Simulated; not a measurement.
# Rh3La, PBEsol: a self-consistent calculation at fixed positions

Program: an electronic-structure code (development build), plane waves with its own PAW datasets. The cell is a known structure type with other elements put in, at an estimated volume. It was generated, and needn't be a real material.

## Input

Lengths are in Å, energies in eV and positions fractional. Keys for the starting density, mixing and convergence are left out.

```yaml
crystal:
  lattice:
    - [4.227269, 0.0, 0.0]
    - [0.0, 4.227269, 0.0]
    - [0.0, 0.0, 4.227269]
  atoms:
    - { symbol: Rh, position: [0.0, 0.5, 0.5] }
    - { symbol: Rh, position: [0.5, 0.0, 0.5] }
    - { symbol: Rh, position: [0.5, 0.5, 0.0] }
    - { symbol: La, position: [0.0, 0.0, 0.0] }
kpoints:
  mp_grid: { grid: [4, 4, 4], shift: [0.0, 0.0, 0.0] }
magnetization:
  spin_polarized: false
scf:
  occupations: { method: cold, width: 0.0133 }
  lower_state_search: "off"
hamiltonian:
  pseudopotentials: { kind: paw }
  xc: pbesol
basis:
  ecutwfc: 420
```

## Result

- Free energy: -25178.2543 eV per cell, -6294.5636 eV per atom (its zero depends on the PAW datasets)
- Energy extrapolated to zero smearing: -25178.2540 eV per cell
- Valence electrons: 62
- k-points at the start of the run: 10
- Spin: not polarised

Electrons near each atom are the smooth valence density's integral over a sphere (radii in Å: Rh 1.40, La 1.40). The spheres may overlap, only waves up to 11 Å⁻¹ are summed, and the values aren't ionic charges.

| Atom | Electrons |
|---|---|
| Rh 1 | 16.08 |
| Rh 2 | 16.08 |
| Rh 3 | 16.08 |
| La 4 | 8.44 |

Long-wave Fourier components of the smooth valence density, as the integral over the cell of the density times exp(-iG·r), in electrons:

| h k l | d, Å | Re | Im |
|---|---|---|---|
| 0 0 1 | 4.227 | -6.92 | 0.00 |
| 0 1 0 | 4.227 | -6.92 | 0.00 |
| 1 0 0 | 4.227 | -6.92 | 0.00 |
| 0 1 1 | 2.989 | -6.66 | 0.00 |
| 0 1 -1 | 2.989 | -6.66 | 0.00 |
| 1 0 1 | 2.989 | -6.66 | 0.00 |
| 1 0 -1 | 2.989 | -6.66 | 0.00 |
| 1 1 0 | 2.989 | -6.66 | 0.00 |
| 1 -1 0 | 2.989 | -6.66 | 0.00 |
| 1 1 1 | 2.441 | 28.7 | 0.00 |
| 1 1 -1 | 2.441 | 28.7 | 0.00 |
| 1 -1 1 | 2.441 | 28.7 | 0.00 |
| 1 -1 -1 | 2.441 | 28.7 | 0.00 |
| 0 0 2 | 2.114 | 23.4 | 0.00 |

This state isn't known to be the ground state.
